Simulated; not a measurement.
# Fe2As2Li2, a composed functional: a self-consistent calculation at fixed positions

Program: an electronic-structure code (development build), plane waves with its own PAW datasets. The cell is a known structure type with other elements put in, at an estimated volume. It was generated, and needn't be a real material.

## Input

Lengths are in Å, energies in eV and positions fractional. Keys for the starting density, mixing and convergence are left out.

```yaml
crystal:
  lattice:
    - [4.228848, 0.0, 0.0]
    - [0.0, 4.228848, 0.0]
    - [0.0, 0.0, 6.129498]
  atoms:
    - { symbol: Fe, position: [0.0, 0.0, 0.0] }
    - { symbol: Fe, position: [0.5, 0.5, 0.0] }
    - { symbol: As, position: [0.0, 0.5, 0.758] }
    - { symbol: As, position: [0.5, 0.0, 0.242] }
    - { symbol: Li, position: [0.0, 0.0, 0.5] }
    - { symbol: Li, position: [0.5, 0.5, 0.5] }
kpoints:
  mp_grid: { grid: [4, 4, 3], shift: [0.0, 0.0, 0.5] }
magnetization:
  spin_polarized: false
scf:
  occupations: { method: fermi_dirac, width: 0.0181 }
  lower_state_search: "off"
hamiltonian:
  pseudopotentials: { kind: paw }
  xc: { exchange: r2scan, correlation: pbesol }
basis:
  ecutwfc: 500
```

## Result

- Free energy: -19130.4224 eV per cell, -3188.4037 eV per atom (its zero depends on the PAW datasets)
- Energy extrapolated to zero smearing: -19130.4223 eV per cell
- Valence electrons: 68
- k-points at the start of the run: 12
- Spin: not polarised

Electrons near each atom are the smooth valence density's integral over a sphere (radii in Å: Fe 1.40, As 1.40, Li 1.40). The spheres may overlap, only waves up to 11 Å⁻¹ are summed, and the values aren't ionic charges.

| Atom | Electrons |
|---|---|
| Fe 1 | 15.35 |
| Fe 2 | 15.35 |
| As 3 | 14.19 |
| As 4 | 14.19 |
| Li 5 | 2.70 |
| Li 6 | 2.70 |

Long-wave Fourier components of the smooth valence density, as its integral over the cell times exp(-iG·r), in electrons:

| h k l | d, Å | Re | Im |
|---|---|---|---|
| 0 0 1 | 6.130 | 25.6 | 0.00 |
| 0 1 1 | 3.481 | 0.00 | -22.0 |
| 0 1 -1 | 3.481 | 0.00 | 22.0 |
| 1 0 1 | 3.481 | 0.00 | 22.0 |
| 1 0 -1 | 3.481 | 0.00 | -22.0 |
| 0 0 2 | 3.065 | 6.40 | 0.00 |
| 1 1 0 | 2.990 | 6.30 | 0.00 |
| 1 -1 0 | 2.990 | 6.30 | 0.00 |
| 1 1 1 | 2.688 | 17.0 | 0.00 |
| 1 1 -1 | 2.688 | 17.0 | 0.00 |
| 1 -1 1 | 2.688 | 17.0 | 0.00 |
| 1 -1 -1 | 2.688 | 17.0 | 0.00 |
| 0 1 2 | 2.482 | 0.00 | -1.70 |
| 0 1 -2 | 2.482 | 0.00 | 1.70 |

This state isn't known to be the ground state.
